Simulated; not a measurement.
# O6Pb2TeMgS, a composed functional: a self-consistent calculation at fixed positions

Program: an electronic-structure code (development build), plane waves with its own PAW datasets. The cell is a crystal's, with a point defect. It was generated, and needn't be a real material.

## Input

Lengths are in Å, energies in eV and positions fractional. Keys for the starting density, mixing and convergence are left out.

```yaml
crystal:
  lattice:
    - [0.009199, 4.19211, 4.168927]
    - [4.203082, 0.052638, 4.125489]
    - [4.211877, 4.157467, 0.043842]
  atoms:
    - { symbol: O, position: [0.733456, 0.257575, 0.260314] }
    - { symbol: O, position: [0.258061, 0.740889, 0.265493] }
    - { symbol: O, position: [0.265053, 0.739651, 0.736773] }
    - { symbol: O, position: [0.732343, 0.262007, 0.740775] }
    - { symbol: O, position: [0.251515, 0.263143, 0.733541] }
    - { symbol: O, position: [0.732176, 0.741046, 0.259944] }
    - { symbol: Pb, position: [0.25472, 0.251946, 0.249481] }
    - { symbol: Pb, position: [0.753281, 0.742661, 0.757739] }
    - { symbol: Te, position: [0.493715, 0.505084, 0.494466] }
    - { symbol: Mg, position: [0.012129, 0.001933, 0.993746] }
    - { symbol: S, position: [0.082669, 0.927176, 0.441129] }
kpoints:
  mp_grid: { grid: [4, 4, 4], shift: [0.0, 0.5, 0.0] }
magnetization:
  spin_polarized: false
scf:
  occupations: { method: fermi_dirac }
  lower_state_search: "off"
hamiltonian:
  pseudopotentials: { kind: paw }
  xc: { exchange: rpbe, correlation: lda }
basis:
  ecutwfc: 420
```

## Result

- Free energy: -37395.1667 eV per cell, -3399.5606 eV per atom (its zero depends on the PAW datasets)
- Energy extrapolated to zero smearing: -37395.1169 eV per cell
- Valence electrons: 96
- k-points at the start of the run: 32
- Spin: not polarised

Electrons near each atom are the smooth valence density's integral over a sphere (radii in Å: O 0.95, Pb 1.40, Te 1.40, Mg 1.40, S 1.32). The spheres may overlap, only waves up to 11 Å⁻¹ are summed, and the values aren't ionic charges.

| Atom | Electrons |
|---|---|
| O 1 | 5.71 |
| O 2 | 6.09 |
| O 3 | 5.75 |
| O 4 | 5.69 |
| O 5 | 5.73 |
| O 6 | 5.72 |
| Pb 7 | 12.22 |
| Pb 8 | 12.13 |
| Te 9 | 14.99 |
| Mg 10 | 9.22 |
| S 11 | 7.27 |

Long-wave Fourier components of the smooth valence density, as its integral over the cell times exp(-iG·r), in electrons:

| h k l | d, Å | Re | Im |
|---|---|---|---|
| 1 1 1 | 4.843 | -9.67 | -2.16 |
| 1 0 0 | 4.829 | -3.07 | -3.09 |
| 0 0 1 | 4.774 | -9.82 | -1.56 |
| 0 1 0 | 4.761 | -2.89 | 1.91 |
| 0 1 1 | 4.203 | 7.76 | -2.84 |
| 1 0 1 | 4.148 | 6.92 | 2.80 |
| 1 1 0 | 4.125 | 14.2 | -0.73 |
| 1 1 2 | 2.959 | 24.2 | 2.03 |
| 2 1 1 | 2.956 | 19.4 | -1.49 |
| 1 -1 0 | 2.946 | 23.6 | -2.16 |
| 1 2 1 | 2.944 | 19.7 | -3.09 |
| 1 0 -1 | 2.944 | 20.1 | 1.38 |
| 0 1 -1 | 2.894 | 19.1 | -0.40 |
| 1 2 2 | 2.535 | -0.40 | 1.41 |

This state isn't known to be the ground state.
